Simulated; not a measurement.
# Te2Ti2, PBE: a self-consistent calculation at fixed positions

Program: an electronic-structure code (development build), plane waves with its own PAW datasets. The cell is strained, with displaced atoms. It was generated, and needn't be a real material.

## Input

Lengths are in Å, energies in eV and positions fractional. Keys for the starting density, mixing and convergence are left out.

```yaml
crystal:
  lattice:
    - [3.859078, 1.9e-05, -0.023561]
    - [-1.929522, 3.293273, 0.008434]
    - [-0.039267, -0.00644, 6.387064]
  atoms:
    - { symbol: Te, position: [0.333981, 0.665599, 0.247424] }
    - { symbol: Te, position: [0.676876, 0.310304, 0.738547] }
    - { symbol: Ti, position: [0.97849, 0.033814, 0.012084] }
    - { symbol: Ti, position: [0.96937, 0.015129, 0.477819] }
kpoints:
  mp_grid: { grid: [5, 6, 3], shift: [0.5, 0.0, 0.0] }
magnetization:
  spin_polarized: false
scf:
  occupations: { method: fermi_dirac, width: 0.0475 }
  lower_state_search: "off"
hamiltonian:
  pseudopotentials: { kind: paw }
  xc: pbe
basis:
  ecutwfc: 420
```

## Result

- Free energy: -18960.7327 eV per cell, -4740.1832 eV per atom (its zero depends on the PAW datasets)
- Energy extrapolated to zero smearing: -18960.7200 eV per cell
- Valence electrons: 56
- k-points at the start of the run: 46
- Spin: not polarised

Electrons near each atom are the smooth valence density's integral over a sphere (radii in Å: Te 1.40, Ti 1.40). The spheres may overlap, only waves up to 11 Å⁻¹ are summed, and the values aren't ionic charges.

| Atom | Electrons |
|---|---|
| Te 1 | 14.50 |
| Te 2 | 14.36 |
| Ti 3 | 11.09 |
| Ti 4 | 11.15 |

Long-wave Fourier components of the smooth valence density, as its integral over the cell times exp(-iG·r), in electrons:

| h k l | d, Å | Re | Im |
|---|---|---|---|
| 0 0 1 | 6.387 | -0.71 | -2.31 |
| 1 -1 0 | 3.329 | 3.18 | 6.33 |
| 1 0 0 | 3.329 | 5.95 | 2.95 |
| 0 1 0 | 3.293 | 6.64 | -3.12 |
| 0 0 2 | 3.193 | -4.83 | -0.81 |
| 1 0 -1 | 2.966 | 16.4 | -0.14 |
| 1 -1 -1 | 2.964 | -15.2 | 4.24 |
| 1 -1 1 | 2.941 | 15.6 | -2.12 |
| 1 0 1 | 2.938 | -15.6 | -2.12 |
| 0 1 -1 | 2.929 | -16.1 | 0.19 |
| 0 1 1 | 2.925 | 16.3 | -0.40 |
| 1 0 -2 | 2.318 | 17.2 | 0.41 |
| 1 -1 -2 | 2.316 | 19.6 | 1.05 |
| 0 1 -2 | 2.295 | 17.9 | -2.52 |

This state isn't known to be the ground state.
